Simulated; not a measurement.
# In4Au2Ca2, r2SCAN: a self-consistent calculation at fixed positions

Program: an electronic-structure code (development build), plane waves with its own PAW datasets. The cell is strained, with displaced atoms. It was generated, and needn't be a real material.

## Input

Lengths are in Å, energies in eV and positions fractional. Keys for the starting density, mixing and convergence are left out.

```yaml
crystal:
  lattice:
    - [4.470939, -0.054389, 0.079212]
    - [2.299519, -5.333319, 0.103069]
    - [-0.131864, 0.089714, -7.573542]
  atoms:
    - { symbol: In, position: [0.373229, 0.265195, 0.946524] }
    - { symbol: In, position: [0.658877, 0.724594, 0.437544] }
    - { symbol: In, position: [0.641002, 0.722495, 0.051124] }
    - { symbol: In, position: [0.338767, 0.265834, 0.545487] }
    - { symbol: Au, position: [0.785641, 0.432989, 0.753963] }
    - { symbol: Au, position: [0.237064, 0.570944, 0.251216] }
    - { symbol: Ca, position: [0.06179, 0.851679, 0.750265] }
    - { symbol: Ca, position: [0.941642, 0.147833, 0.235607] }
kpoints:
  mp_grid: { grid: [5, 4, 3], shift: [0.5, 0.5, 0.0] }
magnetization:
  spin_polarized: false
scf:
  occupations: { method: fermi_dirac, width: 0.0188 }
  lower_state_search: "off"
hamiltonian:
  pseudopotentials: { kind: paw }
  xc: r2scan
basis:
  ecutwfc: 500
```

## Result

- Free energy: -52422.4548 eV per cell, -6552.8068 eV per atom (its zero depends on the PAW datasets)
- Energy extrapolated to zero smearing: -52422.4535 eV per cell
- Valence electrons: 110
- k-points at the start of the run: 30
- Spin: not polarised

Electrons near each atom are the smooth valence density's integral over a sphere (radii in Å: In 1.40, Au 1.40, Ca 1.40). The spheres may overlap, only waves up to 11 Å⁻¹ are summed, and the values aren't ionic charges.

| Atom | Electrons |
|---|---|
| In 1 | 11.57 |
| In 2 | 11.58 |
| In 3 | 11.60 |
| In 4 | 11.55 |
| Au 5 | 18.00 |
| Au 6 | 18.03 |
| Ca 7 | 8.43 |
| Ca 8 | 8.46 |

Long-wave Fourier components of the smooth valence density, as its integral over the cell times exp(-iG·r), in electrons:

| h k l | d, Å | Re | Im |
|---|---|---|---|
| 0 0 1 | 7.569 | 1.22 | -0.98 |
| 0 1 0 | 5.304 | -25.5 | 0.18 |
| 0 1 -1 | 4.392 | -13.7 | -0.74 |
| 0 1 1 | 4.297 | 13.7 | 0.03 |
| 1 1 0 | 4.153 | -7.07 | -1.26 |
| 1 0 0 | 4.083 | -5.48 | 0.05 |
| 0 0 2 | 3.784 | -12.7 | 1.44 |
| 1 1 -1 | 3.706 | -8.92 | 1.22 |
| 1 0 -1 | 3.628 | 11.4 | -0.63 |
| 1 1 1 | 3.579 | 13.6 | -2.03 |
| 1 0 1 | 3.560 | -14.4 | 3.57 |
| 0 1 -2 | 3.115 | 12.9 | 0.08 |
| 0 1 2 | 3.047 | 10.9 | -2.76 |
| 1 1 -2 | 2.857 | -30.3 | 2.19 |

This state isn't known to be the ground state.
